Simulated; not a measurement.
# Ta4Se2, PBE with spin-orbit coupling: a self-consistent calculation at fixed positions

Program: an electronic-structure code (development build), plane waves with its own PAW datasets. The cell matches entry 1540056 of the Crystallography Open Database, at 1.030 times its volume per atom.

## Input

Lengths are in Å, energies in eV and positions fractional. Keys for the starting density, mixing and convergence are left out.

```yaml
crystal:
  lattice:
    - [3.40823297, 0.0, 0.0]
    - [0.0, 3.40823297, 0.0]
    - [0.0, 0.0, 9.9288138]
  atoms:
    - { symbol: Ta, position: [0.25, 0.25, 0.7553] }
    - { symbol: Ta, position: [0.75, 0.75, 0.2447] }
    - { symbol: Se, position: [0.25, 0.25, 0.3665] }
    - { symbol: Se, position: [0.75, 0.75, 0.6335] }
    - { symbol: Ta, position: [0.25, 0.25, 0.0776] }
    - { symbol: Ta, position: [0.75, 0.75, 0.9224] }
kpoints:
  mp_grid: { grid: [5, 5, 2], shift: [0.5, 0.5, 0.5] }
magnetization:
  noncollinear: true
  spin_orbit: true
scf:
  occupations: { method: gaussian, width: 0.0482 }
hamiltonian:
  pseudopotentials: { kind: paw_fr }
  xc: pbe
basis:
  ecutwfc: 420
```

## Result

- Free energy: -50760.4574 eV per cell, -8460.0762 eV per atom (its zero depends on the PAW datasets)
- Energy extrapolated to zero smearing: -50760.4512 eV per cell
- Valence electrons: 84
- k-points at the start of the run: 6
- Spin: spinor wavefunctions, with every site's spin moment under 0.01 μB

Electrons near each atom are the smooth valence density's integral over a sphere (radii in Å: Ta 1.40, Se 1.40). The spheres may overlap, only waves up to 11 Å⁻¹ are summed, and the values aren't ionic charges.

| Atom | Electrons |
|---|---|
| Ta 1 | 11.22 |
| Ta 2 | 11.22 |
| Se 3 | 15.19 |
| Se 4 | 15.19 |
| Ta 5 | 11.28 |
| Ta 6 | 11.28 |

Long-wave Fourier components of the smooth valence density, as its integral over the cell times exp(-iG·r), in electrons:

| h k l | d, Å | Re | Im |
|---|---|---|---|
| 0 0 1 | 9.929 | 1.80 | 0.00 |
| 0 0 2 | 4.964 | -11.3 | 0.00 |
| 0 0 3 | 3.310 | 18.6 | 0.00 |
| 0 1 1 | 3.224 | -9.33 | 0.00 |
| 0 1 -1 | 3.224 | 9.33 | 0.00 |
| 1 0 1 | 3.224 | -9.33 | 0.00 |
| 1 0 -1 | 3.224 | 9.33 | 0.00 |
| 0 1 2 | 2.810 | 11.7 | 0.00 |
| 0 1 -2 | 2.810 | -11.7 | 0.00 |
| 1 0 2 | 2.810 | 11.7 | 0.00 |
| 1 0 -2 | 2.810 | -11.7 | 0.00 |
| 0 0 4 | 2.482 | -12.4 | 0.00 |
| 1 1 0 | 2.410 | -37.6 | 0.00 |
| 1 -1 0 | 2.410 | 37.6 | 0.00 |

This state isn't known to be the ground state.
